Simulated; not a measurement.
# Tl2As, r2SCAN: a self-consistent calculation at fixed positions

Program: an electronic-structure code (development build), plane waves with its own PAW datasets. The cell is a known structure type with other elements put in, then strained and with its atoms displaced. It was generated, and needn't be a real material.

## Input

Lengths are in Å, energies in eV and positions fractional. Keys for the starting density, mixing and convergence are left out.

```yaml
crystal:
  lattice:
    - [-0.038717, 3.8462, -0.056758]
    - [3.807216, -0.038717, -0.037278]
    - [1.930764, 1.974561, -4.732616]
  atoms:
    - { symbol: Tl, position: [0.311053, 0.311833, 0.395055] }
    - { symbol: Tl, position: [0.615471, 0.647271, 0.684689] }
    - { symbol: As, position: [0.996435, 0.01901, 0.034277] }
kpoints:
  mp_grid: { grid: [5, 5, 4], shift: [0.0, 0.0, 0.0] }
magnetization:
  spin_polarized: false
scf:
  occupations: { method: fermi_dirac }
  lower_state_search: "off"
hamiltonian:
  pseudopotentials: { kind: paw }
  xc: r2scan
basis:
  ecutwfc: 500
```

## Result

- Free energy: -27780.4765 eV per cell, -9260.1588 eV per atom (its zero depends on the PAW datasets)
- Energy extrapolated to zero smearing: -27780.4388 eV per cell
- Valence electrons: 41
- k-points at the start of the run: 51
- Spin: not polarised

Electrons near each atom are the smooth valence density's integral over a sphere (radii in Å: Tl 1.40, As 1.40). The spheres may overlap, only waves up to 11 Å⁻¹ are summed, and the values aren't ionic charges.

| Atom | Electrons |
|---|---|
| Tl 1 | 11.36 |
| Tl 2 | 11.38 |
| As 3 | 13.91 |

Long-wave Fourier components of the smooth valence density, as its integral over the cell times exp(-iG·r), in electrons:

| h k l | d, Å | Re | Im |
|---|---|---|---|
| 0 0 1 | 4.683 | 0.67 | 0.28 |
| 1 0 1 | 3.595 | 6.20 | -2.05 |
| 0 1 1 | 3.551 | 4.33 | -2.89 |
| 1 0 0 | 3.519 | 2.04 | -1.87 |
| 0 1 0 | 3.502 | 3.11 | -2.33 |
| 1 -1 0 | 2.733 | 21.6 | 2.59 |
| 1 1 1 | 2.677 | 20.6 | -1.57 |
| 1 0 2 | 2.460 | 17.6 | -6.11 |
| 0 1 2 | 2.438 | 16.9 | -8.21 |
| 0 1 -1 | 2.390 | 17.9 | 4.59 |
| 1 0 -1 | 2.389 | 17.3 | 6.76 |
| 1 -1 1 | 2.368 | 1.32 | 0.43 |
| 1 1 2 | 2.360 | -0.63 | -3.06 |
| 1 -1 -1 | 2.353 | 2.66 | 1.01 |

This state isn't known to be the ground state.
